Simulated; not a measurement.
# Mo2Cd2N8, r2SCAN: a self-consistent calculation at fixed positions

Program: an electronic-structure code (development build), plane waves with its own PAW datasets. The cell is a slab in vacuum. It was generated, and needn't be a real material.

## Input

Lengths are in Å, energies in eV and positions fractional. Keys for the starting density, mixing and convergence are left out.

```yaml
crystal:
  lattice:
    - [8.241104, 0.0, 0.0]
    - [-3.214604, -6.48758, 0.0]
    - [0.0, 0.0, 20.30964339]
  atoms:
    - { symbol: Mo, position: [0.86082, 0.164791, 0.45112878] }
    - { symbol: Mo, position: [0.273604, 0.638574, 0.46573199] }
    - { symbol: Cd, position: [0.777528, 0.615267, 0.46900963] }
    - { symbol: Cd, position: [0.357048, 0.175038, 0.44281252] }
    - { symbol: "N", position: [0.702918, 0.284822, 0.47155318] }
    - { symbol: "N", position: [0.772722, 0.915228, 0.48716799] }
    - { symbol: "N", position: [0.440037, 0.490613, 0.45500379] }
    - { symbol: "N", position: [0.390994, 0.87933, 0.43125024] }
    - { symbol: "N", position: [0.046859, 0.309757, 0.51521384] }
    - { symbol: "N", position: [0.035931, 0.724076, 0.50242316] }
    - { symbol: "N", position: [0.321099, 0.143216, 0.55153261] }
    - { symbol: "N", position: [0.349817, 0.725659, 0.56874976] }
kpoints:
  mp_grid: { grid: [3, 3, 1], shift: [0.0, 0.0, 0.0] }
magnetization:
  spin_polarized: false
scf:
  occupations: { method: fermi_dirac }
hamiltonian:
  pseudopotentials: { kind: paw }
  xc: r2scan
basis:
  ecutwfc: 500
efield:
  axis: 3
  dipole_correction: true
```

## Result

- Free energy: -29523.7661 eV per cell, -2460.3138 eV per atom (its zero depends on the PAW datasets)
- Energy extrapolated to zero smearing: -29523.5518 eV per cell
- Valence electrons: 108
- k-points at the start of the run: 5
- Spin: not polarised

Electrons near each atom are the smooth valence density's integral over a sphere (radii in Å: Mo 1.40, Cd 1.40, N 1.02). The spheres may overlap, only waves up to 11 Å⁻¹ are summed, and the values aren't ionic charges.

| Atom | Electrons |
|---|---|
| Mo 1 | 13.35 |
| Mo 2 | 12.94 |
| Cd 3 | 18.80 |
| Cd 4 | 18.73 |
| N 5 | 4.68 |
| N 6 | 4.79 |
| N 7 | 4.59 |
| N 8 | 4.90 |
| N 9 | 4.52 |
| N 10 | 4.38 |
| N 11 | 4.12 |
| N 12 | 4.17 |

Long-wave Fourier components of the smooth valence density, as its integral over the cell times exp(-iG·r), in electrons:

| h k l | d, Å | Re | Im |
|---|---|---|---|
| 0 0 1 | 20.310 | -103 | -18.1 |
| 0 0 2 | 10.155 | 88.0 | 33.6 |
| 1 0 0 | 7.384 | -6.88 | -5.03 |
| 1 0 1 | 6.940 | 6.73 | 6.97 |
| 1 0 -1 | 6.940 | 4.40 | 0.40 |
| 0 0 3 | 6.770 | -66.7 | -44.5 |
| 1 -1 0 | 6.515 | 0.23 | -9.01 |
| 0 1 0 | 6.488 | -5.43 | -3.19 |
| 1 -1 1 | 6.203 | -4.00 | 7.43 |
| 1 -1 -1 | 6.203 | 2.97 | 9.71 |
| 0 1 1 | 6.180 | 1.89 | 2.38 |
| 0 1 -1 | 6.180 | 9.95 | 2.79 |
| 1 0 2 | 5.972 | -4.43 | -6.01 |
| 1 0 -2 | 5.972 | 0.47 | 5.98 |

This state isn't known to be the ground state.
